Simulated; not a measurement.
# Pd3BNd, PBE: a self-consistent calculation at fixed positions

Program: an electronic-structure code (development build), plane waves with its own PAW datasets. The cell is a known structure type with other elements put in, then strained and with its atoms displaced. It was generated, and needn't be a real material.

## Input

Lengths are in Å, energies in eV and positions fractional. Keys for the starting density, mixing and convergence are left out.

```yaml
crystal:
  lattice:
    - [4.012586, 0.000908, 0.02168]
    - [0.000908, 3.959301, -0.011936]
    - [0.027433, -0.015103, 5.04651]
  atoms:
    - { symbol: Pd, position: [0.511095, 0.491793, 0.102285] }
    - { symbol: B, position: [0.506282, 0.49235, 0.6642] }
    - { symbol: Pd, position: [0.006684, 0.512366, 0.502619] }
    - { symbol: Pd, position: [0.508046, 0.999286, 0.499601] }
    - { symbol: Nd, position: [0.007693, 0.00037, 0.994513] }
kpoints:
  mp_grid: { grid: [5, 5, 4], shift: [0.5, 0.5, 0.0] }
magnetization:
  spin_polarized: false
scf:
  occupations: { method: fermi_dirac }
  lower_state_search: "off"
hamiltonian:
  pseudopotentials: { kind: paw }
  xc: pbe
basis:
  ecutwfc: 420
```

## Result

- Free energy: -28406.9431 eV per cell, -5681.3886 eV per atom (its zero depends on the PAW datasets)
- Energy extrapolated to zero smearing: -28406.6233 eV per cell
- Valence electrons: 71
- k-points at the start of the run: 51
- Spin: not polarised

Electrons near each atom are the smooth valence density's integral over a sphere (radii in Å: Pd 1.40, B 1.15, Nd 1.40). The spheres may overlap, only waves up to 11 Å⁻¹ are summed, and the values aren't ionic charges.

| Atom | Electrons |
|---|---|
| Pd 1 | 17.49 |
| B 2 | 2.94 |
| Pd 3 | 17.50 |
| Pd 4 | 17.52 |
| Nd 5 | 11.59 |

Long-wave Fourier components of the smooth valence density, as its integral over the cell times exp(-iG·r), in electrons:

| h k l | d, Å | Re | Im |
|---|---|---|---|
| 0 0 1 | 5.046 | -9.16 | -6.61 |
| 1 0 0 | 4.012 | -7.03 | 0.74 |
| 0 1 0 | 3.959 | -6.98 | 0.30 |
| 1 0 1 | 3.157 | -1.58 | 6.62 |
| 1 0 -1 | 3.124 | -2.56 | -6.16 |
| 0 1 -1 | 3.124 | -1.79 | -7.38 |
| 0 1 1 | 3.106 | -2.45 | 4.45 |
| 1 1 0 | 2.819 | -3.71 | 1.34 |
| 1 -1 0 | 2.817 | -3.86 | -1.51 |
| 0 0 2 | 2.523 | 27.3 | -10.3 |
| 1 -1 1 | 2.473 | 30.9 | -6.26 |
| 1 1 1 | 2.465 | 31.3 | -6.96 |
| 1 1 -1 | 2.458 | 31.4 | 2.98 |
| 1 -1 -1 | 2.448 | 31.8 | 3.61 |

This state isn't known to be the ground state.
